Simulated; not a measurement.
# F2Sr2Se2Cu2, PBE +U with spin-orbit coupling: a self-consistent calculation at fixed positions

Program: an electronic-structure code (development build), plane waves with its own PAW datasets. The cell matches entry 1528748 of the Crystallography Open Database, at 1.026 times its volume per atom.

## Input

Lengths are in Å, energies in eV and positions fractional. Keys for the starting density, mixing and convergence are left out.

```yaml
crystal:
  lattice:
    - [4.098047, 0.0, 0.0]
    - [0.0, 4.098047, 0.0]
    - [0.0, 0.0, 8.91827]
  atoms:
    - { symbol: F, position: [0.25, 0.75, 0.5] }
    - { symbol: F, position: [0.75, 0.25, 0.5] }
    - { symbol: Sr, position: [0.25, 0.25, 0.1601] }
    - { symbol: Sr, position: [0.75, 0.75, 0.8399] }
    - { symbol: Se, position: [0.25, 0.25, 0.6708] }
    - { symbol: Se, position: [0.75, 0.75, 0.3292] }
    - { symbol: Cu, position: [0.25, 0.75, 0.0], spin: 1, spin_axis: [0.0, 0.0, 1.0] }
    - { symbol: Cu, position: [0.75, 0.25, 0.0], spin: 1, spin_axis: [0.0, 0.0, 1.0] }
kpoints:
  mp_grid: { grid: [5, 5, 2], shift: [0.5, 0.5, 0.0] }
magnetization:
  noncollinear: true
  spin_orbit: true
scf:
  occupations: { method: fermi_dirac }
hamiltonian:
  pseudopotentials: { kind: paw_fr }
  xc: pbe
  hubbard:
    projectors: all-electron-ortho-atomic
    sites: [{ species: Cu, l: d, u_eff: 5.24 }]
basis:
  ecutwfc: 420
```

## Result

- Free energy: -32888.4564 eV per cell, -4111.0570 eV per atom (its zero depends on the PAW datasets)
- Energy extrapolated to zero smearing: -32888.3208 eV per cell
- Valence electrons: 104
- k-points at the start of the run: 12
- Spin: spinor wavefunctions
- Total spin moment of the cell: about (0.0, 0.0, 1.2) μB

Electrons near each atom are the smooth valence density's integral over a sphere (radii in Å: F 0.96, Sr 1.40, Se 1.40, Cu 1.40). The spheres may overlap, only waves up to 11 Å⁻¹ are summed, and the values aren't ionic charges. The spin moments are the program's own, under a smooth weight round each atom that overlaps its neighbours', so an atom can show some of a neighbour's spin and they needn't add up to the total.

| Atom | Electrons | Spin moment (x, y, z), μB |
|---|---|---|
| F 1 | 6.57 | 0.00, 0.00, 0.15 |
| F 2 | 6.57 | 0.00, 0.00, 0.15 |
| Sr 3 | 8.40 | 0.00, 0.00, 0.02 |
| Sr 4 | 8.40 | 0.00, 0.00, 0.02 |
| Se 5 | 14.62 | 0.00, 0.00, 0.23 |
| Se 6 | 14.62 | 0.00, 0.00, 0.23 |
| Cu 7 | 18.72 | 0.00, 0.00, 0.02 |
| Cu 8 | 18.72 | 0.00, 0.00, 0.02 |

Eigenvalues of the Hubbard occupation matrices (spin and orbital together):

- Cu 7 3d: 0.99 0.99 0.99 0.99 0.99 0.99 0.99 0.99 0.99 0.99
- Cu 8 3d: 0.99 0.99 0.99 0.99 0.99 0.99 0.99 0.99 0.99 0.99

Long-wave Fourier components of the smooth valence density, as its integral over the cell times exp(-iG·r), in electrons:

| h k l | d, Å | Re | Im |
|---|---|---|---|
| 0 0 1 | 8.918 | 18.1 | 0.00 |
| 0 0 2 | 4.459 | 26.0 | 0.00 |
| 0 1 1 | 3.724 | 11.8 | 0.00 |
| 0 1 -1 | 3.724 | -11.8 | 0.00 |
| 1 0 1 | 3.724 | 11.8 | 0.00 |
| 1 0 -1 | 3.724 | -11.8 | 0.00 |
| 0 1 2 | 3.017 | -26.5 | 0.00 |
| 0 1 -2 | 3.017 | 26.5 | 0.00 |
| 1 0 2 | 3.017 | -26.5 | 0.00 |
| 1 0 -2 | 3.017 | 26.5 | 0.00 |
| 0 0 3 | 2.973 | 30.5 | 0.00 |
| 1 1 0 | 2.898 | 9.58 | 0.00 |
| 1 -1 0 | 2.898 | -9.58 | 0.00 |
| 1 1 1 | 2.756 | 22.8 | 0.00 |

This state isn't known to be the ground state.
